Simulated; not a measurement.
# CdSnNa2S4, PBE: a self-consistent calculation at fixed positions

Program: an electronic-structure code (development build), plane waves with its own PAW datasets. The cell is disordered. It was generated, and needn't be a real material.

## Input

Lengths are in Å, energies in eV and positions fractional. Keys for the starting density, mixing and convergence are left out.

```yaml
crystal:
  lattice:
    - [6.826775, -0.711879, -0.295801]
    - [1.065438, 5.326938, -0.162636]
    - [-0.40105, -0.765613, 5.906741]
  atoms:
    - { symbol: Cd, position: [0.225666, 0.04447, 0.212598] }
    - { symbol: Sn, position: [0.812864, 0.116529, 0.929986] }
    - { symbol: Na, position: [0.217791, 0.401842, 0.812396] }
    - { symbol: Na, position: [0.739034, 0.544152, 0.584835] }
    - { symbol: S, position: [0.57642, 0.742941, 0.051143] }
    - { symbol: S, position: [0.850207, 0.994713, 0.388693] }
    - { symbol: S, position: [0.088019, 0.577486, 0.301725] }
    - { symbol: S, position: [0.34183, 0.851346, 0.634782] }
kpoints:
  mp_grid: { grid: [3, 4, 3], shift: [0.5, 0.5, 0.0] }
magnetization:
  spin_polarized: false
scf:
  occupations: { method: fermi_dirac }
  lower_state_search: "off"
hamiltonian:
  pseudopotentials: { kind: paw }
  xc: pbe
basis:
  ecutwfc: 420
```

## Result

- Free energy: -20860.2131 eV per cell, -2607.5266 eV per atom (its zero depends on the PAW datasets)
- Energy extrapolated to zero smearing: -20860.1382 eV per cell
- Valence electrons: 76
- k-points at the start of the run: 18
- Spin: not polarised

Electrons near each atom are the smooth valence density's integral over a sphere (radii in Å: Cd 1.40, Sn 1.40, Na 1.40, S 1.32). The spheres may overlap, only waves up to 11 Å⁻¹ are summed, and the values aren't ionic charges.

| Atom | Electrons |
|---|---|
| Cd 1 | 18.53 |
| Sn 2 | 11.94 |
| Na 3 | 8.17 |
| Na 4 | 8.18 |
| S 5 | 5.00 |
| S 6 | 5.08 |
| S 7 | 5.02 |
| S 8 | 5.02 |

Long-wave Fourier components of the smooth valence density, as the integral over the cell of the density times exp(-iG·r), in electrons:

| h k l | d, Å | Re | Im |
|---|---|---|---|
| 1 0 0 | 6.817 | 8.56 | -7.13 |
| 0 0 1 | 5.865 | 6.91 | -6.44 |
| 0 1 0 | 5.340 | 14.2 | -3.96 |
| 1 0 -1 | 4.637 | 13.8 | 3.27 |
| 1 1 0 | 4.377 | 0.22 | -14.6 |
| 0 1 -1 | 4.309 | 8.41 | 8.64 |
| 1 0 1 | 4.276 | -12.9 | -7.13 |
| 1 -1 0 | 4.050 | 5.37 | 1.45 |
| 1 1 -1 | 3.866 | 14.6 | 2.01 |
| 0 1 1 | 3.666 | 12.1 | -26.6 |
| 1 -1 1 | 3.453 | -15.2 | 8.81 |
| 2 0 0 | 3.408 | -32.5 | -1.26 |
| 1 1 1 | 3.234 | -7.56 | 5.58 |
| 1 -1 -1 | 3.224 | 16.4 | 17.0 |

This state isn't known to be the ground state.
